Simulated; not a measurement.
# SrN6B2Sn, a composed functional: a self-consistent calculation at fixed positions

Program: an electronic-structure code (development build), plane waves with its own PAW datasets. The cell is a known structure type with other elements put in, at an estimated volume. It was generated, and needn't be a real material.

## Input

Lengths are in Å, energies in eV and positions fractional. Keys for the starting density, mixing and convergence are left out.

```yaml
crystal:
  lattice:
    - [2.471047, 4.279978, 0.0]
    - [-2.471047, 4.279978, 0.0]
    - [-2.471047, 1.426656, 5.590568]
  atoms:
    - { symbol: Sr, position: [0.0, 0.0, 0.0] }
    - { symbol: "N", position: [0.46, 0.213, 0.738] }
    - { symbol: "N", position: [0.327, 0.722, 0.738] }
    - { symbol: "N", position: [0.951, 0.589, 0.738] }
    - { symbol: "N", position: [0.54, 0.787, 0.262] }
    - { symbol: "N", position: [0.673, 0.278, 0.262] }
    - { symbol: "N", position: [0.049, 0.411, 0.262] }
    - { symbol: B, position: [0.262, 0.476, 0.786] }
    - { symbol: B, position: [0.738, 0.524, 0.214] }
    - { symbol: Sn, position: [0.5, 0.0, 0.5] }
kpoints:
  mp_grid: { grid: [3, 3, 2], shift: [0, 0, 0] }
magnetization:
  spin_polarized: false
scf:
  occupations: { method: fermi_dirac }
hamiltonian:
  pseudopotentials: { kind: paw }
  xc: { exchange: pbe, correlation: pbe, exx: { coeff: 0.2 } }
basis:
  ecutwfc: 420
```

## Result

The hybrid ran on the mesh above. Its free energy and density were then corrected to a 4×5×3 mesh, by adding the change that a PBE run showed between the two meshes.

- Free energy: -12180.0673 eV per cell, -1218.0067 eV per atom (its zero depends on the PAW datasets)
- Valence electrons: 60
- k-points at the start of the run: 10
- Spin: not polarised

Electrons near each atom are the smooth valence density's integral over a sphere (radii in Å: Sr 1.40, N 1.02, B 1.15, Sn 1.40). The spheres may overlap, only waves up to 11 Å⁻¹ are summed, and the values aren't ionic charges.

| Atom | Electrons |
|---|---|
| Sr 1 | 8.11 |
| N 2 | 5.03 |
| N 3 | 5.03 |
| N 4 | 5.03 |
| N 5 | 5.03 |
| N 6 | 5.03 |
| N 7 | 5.03 |
| B 8 | 5.64 |
| B 9 | 5.64 |
| Sn 10 | 12.70 |

Long-wave Fourier components of the smooth valence density, as its integral over the cell times exp(-iG·r), in electrons:

| h k l | d, Å | Re | Im |
|---|---|---|---|
| 0 0 1 | 5.591 | -4.86 | 0.00 |
| 1 1 0 | 4.147 | -7.99 | 0.00 |
| 0 1 1 | 4.147 | -7.99 | 0.00 |
| 1 0 0 | 4.147 | -8.00 | 0.00 |
| 0 1 0 | 3.812 | 5.71 | 0.00 |
| 1 0 -1 | 3.812 | 5.71 | 0.00 |
| 1 1 1 | 3.812 | 5.70 | 0.00 |
| 1 1 -1 | 2.995 | 21.1 | 0.00 |
| 0 1 2 | 2.995 | 21.2 | 0.00 |
| 1 0 1 | 2.995 | 21.1 | 0.00 |
| 0 0 2 | 2.795 | -9.28 | 0.00 |
| 0 1 -1 | 2.640 | -0.24 | 0.00 |
| 1 0 -2 | 2.640 | -0.25 | 0.00 |
| 1 1 2 | 2.640 | -0.24 | 0.00 |

This state isn't known to be the ground state.
